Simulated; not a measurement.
# I2Li2O4H8, r2SCAN: a self-consistent calculation at fixed positions

Program: an electronic-structure code (development build), plane waves with its own PAW datasets. The cell comes from a database entry, at a slightly scaled volume.

## Input

Lengths are in Å, energies in eV and positions fractional. Keys for the starting density, mixing and convergence are left out.

```yaml
crystal:
  lattice:
    - [5.414293, 0.0, 0.0]
    - [2.651733, 6.253171, 0.0]
    - [1.115797, 3.066809, 6.101295]
  atoms:
    - { symbol: I, position: [0.25309, 0.13252, 0.22338] }
    - { symbol: I, position: [0.74691, 0.86748, 0.77662] }
    - { symbol: Li, position: [0.297, 0.406, 0.48] }
    - { symbol: Li, position: [0.703, 0.594, 0.52] }
    - { symbol: O, position: [0.985, 0.7067, 0.308] }
    - { symbol: O, position: [0.015, 0.2933, 0.692] }
    - { symbol: O, position: [0.606, 0.4825, 0.3072] }
    - { symbol: O, position: [0.394, 0.5175, 0.6928] }
    - { symbol: H, position: [0.979161, 0.710554, 0.167861] }
    - { symbol: H, position: [0.020839, 0.289446, 0.832139] }
    - { symbol: H, position: [0.071801, 0.81468, 0.287168] }
    - { symbol: H, position: [0.928199, 0.18532, 0.712832] }
    - { symbol: H, position: [0.564661, 0.62891, 0.172618] }
    - { symbol: H, position: [0.435339, 0.37109, 0.827382] }
    - { symbol: H, position: [0.72709, 0.363156, 0.263887] }
    - { symbol: H, position: [0.27291, 0.636844, 0.736113] }
kpoints:
  mp_grid: { grid: [4, 3, 3], shift: [0.5, 0.5, 0.5] }
magnetization:
  spin_polarized: false
scf:
  occupations: { method: methfessel_paxton, width: 0.2112 }
  lower_state_search: "off"
hamiltonian:
  pseudopotentials: { kind: paw }
  xc: r2scan
basis:
  ecutwfc: 500
```

## Result

- Free energy: -17876.2973 eV per cell, -1117.2686 eV per atom (its zero depends on the PAW datasets)
- Energy extrapolated to zero smearing: -17876.2973 eV per cell
- Valence electrons: 72
- k-points at the start of the run: 18
- Spin: not polarised

Electrons near each atom are the smooth valence density's integral over a sphere (radii in Å: I 1.40, Li 1.40, O 0.95, H 0.66). The spheres may overlap, only waves up to 11 Å⁻¹ are summed, and the values aren't ionic charges.

| Atom | Electrons |
|---|---|
| I 1 | 15.14 |
| I 2 | 15.14 |
| Li 3 | 3.15 |
| Li 4 | 3.15 |
| O 5 | 6.05 |
| O 6 | 6.05 |
| O 7 | 6.05 |
| O 8 | 6.05 |
| H 9 | 1.06 |
| H 10 | 1.06 |
| H 11 | 1.06 |
| H 12 | 1.06 |
| H 13 | 1.06 |
| H 14 | 1.06 |
| H 15 | 1.05 |
| H 16 | 1.05 |

Long-wave Fourier components of the smooth valence density, as its integral over the cell times exp(-iG·r), in electrons:

| h k l | d, Å | Re | Im |
|---|---|---|---|
| 0 0 1 | 6.101 | -7.05 | 0.00 |
| 0 1 0 | 5.587 | -0.47 | 0.00 |
| 0 1 1 | 5.543 | 1.48 | 0.00 |
| 1 0 0 | 4.983 | 1.64 | 0.00 |
| 1 1 0 | 4.644 | -14.2 | 0.00 |
| 1 1 1 | 4.531 | -16.8 | 0.00 |
| 1 0 -1 | 3.913 | 16.8 | 0.00 |
| 1 0 1 | 3.808 | -16.2 | 0.00 |
| 0 1 -1 | 3.425 | 16.8 | 0.00 |
| 0 1 2 | 3.394 | -16.5 | 0.00 |
| 1 2 1 | 3.288 | 0.81 | 0.00 |
| 1 -1 -1 | 3.212 | 29.8 | 0.00 |
| 1 1 -1 | 3.199 | 6.17 | 0.00 |
| 1 -1 0 | 3.190 | 23.7 | 0.00 |

This state isn't known to be the ground state.
